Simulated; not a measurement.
# ZnCd2, PBE0 with spin-orbit coupling: a self-consistent calculation at fixed positions

Program: an electronic-structure code (development build), plane waves with its own PAW datasets. The cell is a known structure type with other elements put in, then strained and with its atoms displaced. It was generated, and needn't be a real material.

## Input

Lengths are in Å, energies in eV and positions fractional. Keys for the starting density, mixing and convergence are left out.

```yaml
crystal:
  lattice:
    - [-0.009558, 3.030153, 3.037693]
    - [3.02566, 0.006859, 3.021276]
    - [3.035834, 3.023911, -0.003315]
  atoms:
    - { symbol: Zn, position: [0.959288, 0.024428, 0.005243] }
    - { symbol: Cd, position: [0.234216, 0.268381, 0.226373] }
    - { symbol: Cd, position: [0.721148, 0.782448, 0.745324] }
kpoints:
  mp_grid: { grid: [3, 3, 3], shift: [0, 0, 0] }
magnetization:
  noncollinear: true
  spin_orbit: true
scf:
  occupations: { method: fermi_dirac }
hamiltonian:
  pseudopotentials: { kind: paw_fr }
  xc: pbe0
basis:
  ecutwfc: 420
```

## Result

The hybrid ran on the mesh above. Its free energy and density were then corrected to a 5×5×5 mesh, by adding the change that a PBE run showed between the two meshes.

- Free energy: -19830.9536 eV per cell, -6610.3179 eV per atom (its zero depends on the PAW datasets)
- Valence electrons: 52
- k-points at the start of the run: 14
- Spin: spinor wavefunctions, with every site's spin moment under 0.01 μB

Electrons near each atom are the smooth valence density's integral over a sphere (radii in Å: Zn 1.40, Cd 1.40). The spheres may overlap, only waves up to 11 Å⁻¹ are summed, and the values aren't ionic charges.

| Atom | Electrons |
|---|---|
| Zn 1 | 11.59 |
| Cd 2 | 18.94 |
| Cd 3 | 18.94 |

Long-wave Fourier components of the smooth valence density, as its integral over the cell times exp(-iG·r), in electrons:

| h k l | d, Å | Re | Im |
|---|---|---|---|
| 1 0 0 | 3.511 | 7.61 | 2.14 |
| 0 0 1 | 3.502 | 10.8 | -0.15 |
| 1 1 1 | 3.497 | 7.25 | 0.50 |
| 0 1 0 | 3.486 | 10.3 | -1.60 |
| 0 1 1 | 3.035 | -18.5 | 0.32 |
| 1 1 0 | 3.031 | -18.6 | 1.40 |
| 1 0 1 | 3.024 | -18.0 | -4.26 |
| 1 0 -1 | 2.152 | 26.4 | 2.94 |
| 2 1 1 | 2.145 | 25.9 | 6.31 |
| 1 1 2 | 2.142 | 26.3 | 3.38 |
| 1 -1 0 | 2.142 | 25.2 | 8.57 |
| 1 2 1 | 2.138 | 26.5 | -2.36 |
| 0 1 -1 | 2.136 | 26.0 | -5.72 |
| 1 -1 -1 | 1.833 | 7.64 | 3.03 |

This state isn't known to be the ground state.
